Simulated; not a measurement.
# Ho, r2SCAN: a self-consistent calculation at fixed positions

Program: an electronic-structure code (development build), plane waves with its own PAW datasets. The cell is a known structure type with other elements put in, at an estimated volume. It was generated, and needn't be a real material.

## Input

Lengths are in Å, energies in eV and positions fractional. Keys for the starting density, mixing and convergence are left out.

```yaml
crystal:
  lattice:
    - [0.0, 2.436451, 2.436451]
    - [2.436451, 0.0, 2.436451]
    - [2.436451, 2.436451, 0.0]
  atoms:
    - { symbol: Ho, position: [0.0, 0.0, 0.0] }
kpoints:
  mp_grid: { grid: [6, 6, 6], shift: [0.0, 0.0, 0.0] }
magnetization:
  spin_polarized: false
scf:
  occupations: { method: fermi_dirac }
  lower_state_search: standard
hamiltonian:
  pseudopotentials: { kind: paw }
  xc: r2scan
basis:
  ecutwfc: 500
```

## Result

- Free energy: -11327.8187 eV per cell, -11327.8187 eV per atom (its zero depends on the PAW datasets)
- Energy extrapolated to zero smearing: -11327.6375 eV per cell
- Valence electrons: 21
- k-points at the start of the run: 112 (the crystal's symmetry wasn't imposed)
- Spin: not polarised

Electrons near each atom are the smooth valence density's integral over a sphere (radii in Å: Ho 1.40). The spheres may overlap, only waves up to 11 Å⁻¹ are summed, and the values aren't ionic charges.

| Atom | Electrons |
|---|---|
| Ho 1 | 19.00 |

Long-wave Fourier components of the smooth valence density, as its integral over the cell times exp(-iG·r), in electrons:

| h k l | d, Å | Re | Im |
|---|---|---|---|
| 0 0 1 | 2.813 | 12.9 | 0.00 |
| 0 1 0 | 2.813 | 12.9 | 0.00 |
| 1 0 0 | 2.813 | 12.9 | 0.00 |
| 1 1 1 | 2.813 | 12.9 | 0.00 |
| 0 1 1 | 2.437 | 11.6 | 0.00 |
| 1 0 1 | 2.437 | 11.6 | 0.00 |
| 1 1 0 | 2.437 | 11.6 | 0.00 |
| 0 1 -1 | 1.723 | 7.69 | 0.00 |
| 1 0 -1 | 1.723 | 7.69 | 0.00 |
| 1 1 2 | 1.723 | 7.69 | 0.00 |
| 1 2 1 | 1.723 | 7.69 | 0.00 |
| 1 -1 0 | 1.723 | 7.69 | 0.00 |
| 2 1 1 | 1.723 | 7.69 | 0.00 |
| 0 1 2 | 1.469 | 5.76 | 0.00 |

This state isn't known to be the ground state.
